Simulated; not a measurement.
# Sb2Rh2La2, PBE: a self-consistent calculation at fixed positions

Program: an electronic-structure code (development build), plane waves with its own PAW datasets. The cell is a known structure type with other elements put in, then strained and with its atoms displaced. It was generated, and needn't be a real material.

## Input

Lengths are in Å, energies in eV and positions fractional. Keys for the starting density, mixing and convergence are left out.

```yaml
crystal:
  lattice:
    - [0.004465, 4.225103, 0.04216]
    - [4.113084, 0.004465, -0.038347]
    - [2.127234, 2.039516, -7.640636]
  atoms:
    - { symbol: Sb, position: [0.023635, 0.000314, 0.004641] }
    - { symbol: Sb, position: [0.777837, 0.230525, 0.473246] }
    - { symbol: Rh, position: [0.192924, 0.183311, 0.653995] }
    - { symbol: Rh, position: [0.911777, 0.404124, 0.187707] }
    - { symbol: La, position: [0.586334, 0.591173, 0.834445] }
    - { symbol: La, position: [0.346779, 0.797802, 0.339802] }
kpoints:
  mp_grid: { grid: [5, 5, 3], shift: [0.0, 0.5, 0.0] }
magnetization:
  spin_polarized: false
scf:
  occupations: { method: cold, width: 0.0622 }
  lower_state_search: "off"
hamiltonian:
  pseudopotentials: { kind: paw }
  xc: pbe
basis:
  ecutwfc: 420
```

## Result

- Free energy: -38278.5278 eV per cell, -6379.7546 eV per atom (its zero depends on the PAW datasets)
- Energy extrapolated to zero smearing: -38278.5276 eV per cell
- Valence electrons: 86
- k-points at the start of the run: 38
- Spin: not polarised

Electrons near each atom are the smooth valence density's integral over a sphere (radii in Å: Sb 1.40, Rh 1.40, La 1.40). The spheres may overlap, only waves up to 11 Å⁻¹ are summed, and the values aren't ionic charges.

| Atom | Electrons |
|---|---|
| Sb 1 | 13.53 |
| Sb 2 | 13.85 |
| Rh 3 | 16.47 |
| Rh 4 | 16.88 |
| La 5 | 8.25 |
| La 6 | 8.36 |

Long-wave Fourier components of the smooth valence density, as its integral over the cell times exp(-iG·r), in electrons:

| h k l | d, Å | Re | Im |
|---|---|---|---|
| 0 0 1 | 7.640 | -3.03 | -4.14 |
| 1 0 0 | 4.093 | 19.9 | 1.94 |
| 1 0 1 | 4.051 | 21.2 | -7.13 |
| 0 1 1 | 3.990 | 2.24 | 21.1 |
| 0 1 0 | 3.953 | 3.56 | -21.1 |
| 0 0 2 | 3.820 | 1.83 | -7.86 |
| 1 0 -1 | 3.284 | -2.16 | 8.52 |
| 0 1 2 | 3.229 | -0.41 | -3.57 |
| 1 0 2 | 3.220 | -2.07 | -8.93 |
| 0 1 -1 | 3.171 | -3.00 | 3.76 |
| 1 1 1 | 2.950 | -0.30 | -5.03 |
| 1 -1 0 | 2.943 | 0.43 | 2.44 |
| 1 -1 -1 | 2.772 | 7.93 | -27.9 |
| 1 1 0 | 2.753 | 8.86 | -23.5 |

This state isn't known to be the ground state.
